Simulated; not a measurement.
# Ho4Sn8Ni4, BLYP: a self-consistent calculation at fixed positions

Program: an electronic-structure code (development build), plane waves with its own PAW datasets. The cell is a known structure type with other elements put in, at an estimated volume. It was generated, and needn't be a real material.

## Input

Lengths are in Å, energies in eV and positions fractional. Keys for the starting density, mixing and convergence are left out.

```yaml
crystal:
  lattice:
    - [0.0, 9.062771, 0.0]
    - [4.422804, 0.0, 0.0]
    - [2.211402, 4.531386, -8.461274]
  atoms:
    - { symbol: Ho, position: [0.70395, 0.20395, 0.5921] }
    - { symbol: Ho, position: [0.29605, 0.79605, 0.4079] }
    - { symbol: Ho, position: [0.26022, 0.0, 0.0] }
    - { symbol: Ho, position: [0.73978, 0.0, 0.0] }
    - { symbol: Sn, position: [0.35258, 0.19582, 0.60836] }
    - { symbol: Sn, position: [0.03906, 0.19582, 0.60836] }
    - { symbol: Sn, position: [0.64742, 0.80418, 0.39164] }
    - { symbol: Sn, position: [0.96094, 0.80418, 0.39164] }
    - { symbol: Sn, position: [0.92037, 0.42037, 0.15926] }
    - { symbol: Sn, position: [0.07963, 0.57963, 0.84074] }
    - { symbol: Sn, position: [0.57696, 0.57696, 0.84608] }
    - { symbol: Sn, position: [0.42304, 0.42304, 0.15392] }
    - { symbol: Ni, position: [0.60116, 0.35219, 0.29562] }
    - { symbol: Ni, position: [0.10322, 0.35219, 0.29562] }
    - { symbol: Ni, position: [0.39884, 0.64781, 0.70438] }
    - { symbol: Ni, position: [0.89678, 0.64781, 0.70438] }
kpoints:
  mp_grid: { grid: [3, 4, 2], shift: [0.5, 0.0, 0.5] }
magnetization:
  spin_polarized: false
scf:
  occupations: { method: fermi_dirac }
  lower_state_search: "off"
hamiltonian:
  pseudopotentials: { kind: paw }
  xc: blyp
basis:
  ecutwfc: 420
```

## Result

- Free energy: -117080.8582 eV per cell, -7317.5536 eV per atom (its zero depends on the PAW datasets)
- Energy extrapolated to zero smearing: -117079.4312 eV per cell
- Valence electrons: 268
- k-points at the start of the run: 12
- Spin: not polarised

Electrons near each atom are the smooth valence density's integral over a sphere (radii in Å: Ho 1.40, Sn 1.40, Ni 1.38). The spheres may overlap, only waves up to 11 Å⁻¹ are summed, and the values aren't ionic charges.

| Atom | Electrons |
|---|---|
| Ho 1 | 19.06 |
| Ho 2 | 19.06 |
| Ho 3 | 18.88 |
| Ho 4 | 18.88 |
| Sn 5 | 12.52 |
| Sn 6 | 12.52 |
| Sn 7 | 12.52 |
| Sn 8 | 12.52 |
| Sn 9 | 12.43 |
| Sn 10 | 12.43 |
| Sn 11 | 12.56 |
| Sn 12 | 12.56 |
| Ni 13 | 17.82 |
| Ni 14 | 17.82 |
| Ni 15 | 17.82 |
| Ni 16 | 17.82 |

Long-wave Fourier components of the smooth valence density, as its integral over the cell times exp(-iG·r), in electrons:

| h k l | d, Å | Re | Im |
|---|---|---|---|
| 0 0 1 | 8.461 | -24.8 | 0.00 |
| 1 0 0 | 7.989 | -4.71 | 0.00 |
| 1 0 1 | 7.989 | -4.71 | 0.00 |
| 1 0 -1 | 4.789 | 2.62 | 0.00 |
| 1 0 2 | 4.789 | 2.62 | 0.00 |
| 2 0 1 | 4.531 | -36.7 | 0.00 |
| 0 1 0 | 4.279 | -18.0 | 0.00 |
| 0 1 1 | 4.279 | -18.1 | 0.00 |
| 0 0 2 | 4.231 | -13.9 | 0.00 |
| 2 0 0 | 3.995 | -6.68 | 0.00 |
| 2 0 2 | 3.995 | -6.67 | 0.00 |
| 1 1 1 | 3.975 | -11.3 | 0.00 |
| 1 -1 0 | 3.975 | -11.3 | 0.00 |
| 1 1 0 | 3.598 | 7.70 | 0.00 |

This state isn't known to be the ground state.
